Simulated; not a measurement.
# B2Ru3Sm, PBEsol: a self-consistent calculation at fixed positions

Program: an electronic-structure code (development build), plane waves with its own PAW datasets. The cell is strained, with displaced atoms. It was generated, and needn't be a real material.

## Input

Lengths are in Å, energies in eV and positions fractional. Keys for the starting density, mixing and convergence are left out.

```yaml
crystal:
  lattice:
    - [5.608684, 0.047417, -0.163522]
    - [-2.763277, 4.655853, 0.139568]
    - [-0.088525, 0.036136, 3.094892]
  atoms:
    - { symbol: B, position: [0.333483, 0.653028, 0.000496] }
    - { symbol: B, position: [0.667755, 0.329589, 0.989476] }
    - { symbol: Ru, position: [0.494692, 0.996909, 0.499849], spin: 2, spin_axis: [-0.33502, -0.89888, -0.28244] }
    - { symbol: Ru, position: [0.50261, 0.499775, 0.498341], spin: 2, spin_axis: [-0.7943, 0.05527, -0.60501] }
    - { symbol: Ru, position: [0.003056, 0.49502, 0.516298], spin: 2, spin_axis: [0.43445, 0.86324, 0.25705] }
    - { symbol: Sm, position: [2.3e-05, 0.996323, 0.001701], spin: 5, spin_axis: [-0.90961, -0.4033, -0.09978] }
kpoints:
  mp_grid: { grid: [4, 4, 6], shift: [0.5, 0.5, 0.5] }
magnetization:
  noncollinear: true
  spin_orbit: false
scf:
  occupations: { method: cold, width: 0.0229 }
hamiltonian:
  pseudopotentials: { kind: paw }
  xc: pbesol
basis:
  ecutwfc: 420
```

## Result

- Free energy: -25901.5209 eV per cell, -4316.9201 eV per atom (its zero depends on the PAW datasets)
- Energy extrapolated to zero smearing: -25901.5209 eV per cell
- Valence electrons: 70
- k-points at the start of the run: 96
- Spin: spinor wavefunctions
- Total spin moment of the cell: about (-4.3, -1.7, -0.6) μB

Electrons near each atom are the smooth valence density's integral over a sphere (radii in Å: B 1.15, Ru 1.40, Sm 1.40). The spheres may overlap, only waves up to 11 Å⁻¹ are summed, and the values aren't ionic charges. The spin moments are the program's own, under a smooth weight round each atom that overlaps its neighbours', so an atom can show some of a neighbour's spin and they needn't add up to the total.

| Atom | Electrons | Spin moment (x, y, z), μB |
|---|---|---|
| B 1 | 3.09 | 0.03, 0.01, 0.00 |
| B 2 | 3.06 | 0.02, 0.01, 0.00 |
| Ru 3 | 15.45 | 0.24, 0.09, 0.04 |
| Ru 4 | 15.48 | 0.24, 0.09, 0.04 |
| Ru 5 | 15.42 | 0.24, 0.09, 0.03 |
| Sm 6 | 13.85 | -4.70, -1.84, -0.68 |

Long-wave Fourier components of the smooth valence density, as its integral over the cell times exp(-iG·r), in electrons:

| h k l | d, Å | Re | Im |
|---|---|---|---|
| 1 0 0 | 4.845 | -2.96 | -0.47 |
| 1 -1 0 | 4.768 | -2.85 | 0.09 |
| 0 1 0 | 4.678 | -3.07 | -0.02 |
| 0 0 1 | 3.090 | -17.8 | 0.91 |
| 2 -1 0 | 2.800 | 1.34 | 1.02 |
| 1 1 0 | 2.746 | 1.26 | -0.39 |
| 1 -2 0 | 2.704 | 1.14 | -1.11 |
| 1 -1 -1 | 2.670 | 15.1 | 0.82 |
| 1 0 -1 | 2.651 | 15.1 | -0.55 |
| 0 1 1 | 2.608 | 14.8 | -0.67 |
| 1 0 1 | 2.562 | 14.5 | 1.12 |
| 0 1 -1 | 2.550 | 14.2 | 1.09 |
| 1 -1 1 | 2.523 | 14.2 | -1.28 |
| 2 0 0 | 2.422 | 28.7 | -0.04 |

This state isn't known to be the ground state. An open f shell has many self-consistent states, and a run often ends in a higher one.
